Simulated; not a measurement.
# CsCdCl3, a composed functional: a self-consistent calculation at fixed positions

Program: an electronic-structure code (development build), plane waves with its own PAW datasets. The cell is a known structure type with other elements put in, at an estimated volume. It was generated, and needn't be a real material.

## Input

Lengths are in Å, energies in eV and positions fractional. Keys for the starting density, mixing and convergence are left out.

```yaml
crystal:
  lattice:
    - [5.421068, 0.0, 0.0]
    - [0.0, 5.421068, 0.0]
    - [0.0, 0.0, 5.421068]
  atoms:
    - { symbol: Cs, position: [0.0, 0.0, 0.0] }
    - { symbol: Cd, position: [0.5, 0.5, 0.5] }
    - { symbol: Cl, position: [0.0, 0.5, 0.5] }
    - { symbol: Cl, position: [0.5, 0.0, 0.5] }
    - { symbol: Cl, position: [0.5, 0.5, 0.0] }
kpoints:
  mp_grid: { grid: [2, 2, 2], shift: [0, 0, 0] }
magnetization:
  spin_polarized: false
scf:
  occupations: { method: fermi_dirac }
hamiltonian:
  pseudopotentials: { kind: paw }
  xc: { exchange: pbe, correlation: pbe, exx: { coeff: 0.219 } }
basis:
  ecutwfc: 420
```

## Result

The hybrid ran on the mesh above. Its free energy and density were then corrected to a 4×4×4 mesh, by adding the change that a PBE run showed between the two meshes.

- Free energy: -17179.8257 eV per cell, -3435.9651 eV per atom (its zero depends on the PAW datasets)
- Valence electrons: 50
- k-points at the start of the run: 4
- Spin: not polarised

Electrons near each atom are the smooth valence density's integral over a sphere (radii in Å: Cs 1.40, Cd 1.40, Cl 1.28). The spheres may overlap, only waves up to 11 Å⁻¹ are summed, and the values aren't ionic charges.

| Atom | Electrons |
|---|---|
| Cs 1 | 6.68 |
| Cd 2 | 18.43 |
| Cl 3 | 6.21 |
| Cl 4 | 6.21 |
| Cl 5 | 6.21 |

Long-wave Fourier components of the smooth valence density, as its integral over the cell times exp(-iG·r), in electrons:

| h k l | d, Å | Re | Im |
|---|---|---|---|
| 0 0 1 | 5.421 | -16.8 | 0.00 |
| 0 1 0 | 5.421 | -16.8 | 0.00 |
| 1 0 0 | 5.421 | -16.8 | 0.00 |
| 0 1 1 | 3.833 | 15.0 | 0.00 |
| 0 1 -1 | 3.833 | 15.0 | 0.00 |
| 1 0 1 | 3.833 | 15.0 | 0.00 |
| 1 0 -1 | 3.833 | 15.0 | 0.00 |
| 1 1 0 | 3.833 | 15.0 | 0.00 |
| 1 -1 0 | 3.833 | 15.0 | 0.00 |
| 1 1 1 | 3.130 | 0.72 | 0.00 |
| 1 1 -1 | 3.130 | 0.72 | 0.00 |
| 1 -1 1 | 3.130 | 0.72 | 0.00 |
| 1 -1 -1 | 3.130 | 0.72 | 0.00 |
| 0 0 2 | 2.711 | 23.8 | 0.00 |

This state isn't known to be the ground state.
